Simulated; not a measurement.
# EuF2, LC-ωPBE: a self-consistent calculation at fixed positions

Program: an electronic-structure code (development build), plane waves with its own PAW datasets. The cell is strained, with displaced atoms. It was generated, and needn't be a real material.

## Input

Lengths are in Å, energies in eV and positions fractional. Keys for the starting density, mixing and convergence are left out.

```yaml
crystal:
  lattice:
    - [0.07511, 2.981901, 2.924484]
    - [2.879237, 0.052193, 2.9474]
    - [2.919752, 3.045333, 0.011678]
  atoms:
    - { symbol: Eu, position: [0.966069, 0.96791, 0.04433], spin: 7.0 }
    - { symbol: F, position: [0.222619, 0.313648, 0.240331], spin: 0.0 }
    - { symbol: F, position: [0.712139, 0.777063, 0.708841], spin: 0.0 }
kpoints:
  mp_grid: { grid: [5, 5, 5], shift: [0, 0, 0] }
magnetization:
  spin_polarized: true
scf:
  occupations: { method: fermi_dirac }
hamiltonian:
  pseudopotentials: { kind: paw }
  xc: lc_wpbe
basis:
  ecutwfc: 420
```

## Result

- Free energy: -10385.7899 eV per cell, -3461.9300 eV per atom (its zero depends on the PAW datasets)
- Energy extrapolated to zero smearing: -10385.7899 eV per cell
- Valence electrons: 31
- k-points at the start of the run: 63
- Spin: collinear
- Total spin moment of the cell: about 7.0 μB

Electrons near each atom are the smooth valence density's integral over a sphere (radii in Å: Eu 1.40, F 0.96). The spheres may overlap, only waves up to 11 Å⁻¹ are summed, and the values aren't ionic charges. The spin moments are the program's own, from other spheres that don't overlap.

| Atom | Electrons | Spin moment, μB |
|---|---|---|
| Eu 1 | 14.93 | 6.61 |
| F 2 | 6.76 | -0.01 |
| F 3 | 6.75 | -0.01 |

Long-wave Fourier components of the smooth valence density, as its integral over the cell times exp(-iG·r), in electrons:

| h k l | d, Å | Re | Im |
|---|---|---|---|
| 1 1 1 | 3.431 | 13.8 | 1.72 |
| 0 0 1 | 3.412 | 9.37 | -3.14 |
| 0 1 0 | 3.350 | 9.29 | 2.49 |
| 1 0 0 | 3.315 | 10.1 | 2.20 |
| 1 0 1 | 2.986 | -0.48 | -4.56 |
| 1 1 0 | 2.930 | -1.97 | 4.76 |
| 0 1 1 | 2.860 | -1.08 | 0.59 |
| 1 1 2 | 2.107 | 14.3 | 0.97 |
| 0 1 -1 | 2.096 | 13.5 | -0.64 |
| 2 1 1 | 2.087 | 13.9 | 4.51 |
| 1 2 1 | 2.059 | 13.6 | 0.52 |
| 1 0 -1 | 2.034 | 13.7 | 3.32 |
| 1 -1 0 | 2.026 | 13.4 | 3.91 |
| 2 1 2 | 1.810 | 2.76 | -0.72 |

This state isn't known to be the ground state.
